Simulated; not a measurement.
# La3Tl, PBE: a self-consistent calculation at fixed positions

Program: an electronic-structure code (development build), plane waves with its own PAW datasets. The cell is a known structure type with other elements put in, then strained and with its atoms displaced. It was generated, and needn't be a real material.

## Input

Lengths are in Å, energies in eV and positions fractional. Keys for the starting density, mixing and convergence are left out.

```yaml
crystal:
  lattice:
    - [-0.100182, 3.925665, 4.030722]
    - [4.123258, -0.192364, 4.122904]
    - [3.9397, 3.834289, -0.008806]
  atoms:
    - { symbol: La, position: [0.256708, 0.243404, 0.279268] }
    - { symbol: La, position: [0.754858, 0.698362, 0.788309] }
    - { symbol: Tl, position: [0.033559, 0.969231, 0.942767] }
    - { symbol: La, position: [0.499368, 0.518695, 0.540588] }
kpoints:
  mp_grid: { grid: [4, 4, 4], shift: [0.5, 0.0, 0.0] }
magnetization:
  spin_polarized: false
scf:
  occupations: { method: methfessel_paxton, width: 0.0229 }
  lower_state_search: "off"
hamiltonian:
  pseudopotentials: { kind: paw }
  xc: pbe
basis:
  ecutwfc: 420
```

## Result

- Free energy: -30194.4319 eV per cell, -7548.6080 eV per atom (its zero depends on the PAW datasets)
- Energy extrapolated to zero smearing: -30194.4319 eV per cell
- Valence electrons: 46
- k-points at the start of the run: 32
- Spin: not polarised

Electrons near each atom are the smooth valence density's integral over a sphere (radii in Å: La 1.40, Tl 1.40). The spheres may overlap, only waves up to 11 Å⁻¹ are summed, and the values aren't ionic charges.

| Atom | Electrons |
|---|---|
| La 1 | 8.28 |
| La 2 | 8.31 |
| Tl 3 | 11.37 |
| La 4 | 8.37 |

Long-wave Fourier components of the smooth valence density, as its integral over the cell times exp(-iG·r), in electrons:

| h k l | d, Å | Re | Im |
|---|---|---|---|
| 0 1 0 | 4.852 | 0.72 | 2.44 |
| 1 0 0 | 4.708 | 2.61 | -2.06 |
| 0 0 1 | 4.566 | 2.92 | 5.10 |
| 1 1 1 | 4.550 | 4.51 | 5.64 |
| 1 1 0 | 4.080 | 3.23 | -2.66 |
| 0 1 1 | 4.073 | 1.30 | 2.86 |
| 1 0 1 | 3.968 | 3.11 | 2.72 |
| 1 -1 0 | 2.947 | 17.5 | -3.83 |
| 1 2 1 | 2.910 | 16.2 | 2.46 |
| 0 1 -1 | 2.879 | 16.8 | 2.21 |
| 1 0 -1 | 2.855 | 16.0 | -1.31 |
| 2 1 1 | 2.811 | 16.5 | -1.15 |
| 1 1 2 | 2.748 | 13.8 | 0.21 |
| 0 2 1 | 2.519 | 2.92 | 5.27 |

This state isn't known to be the ground state.
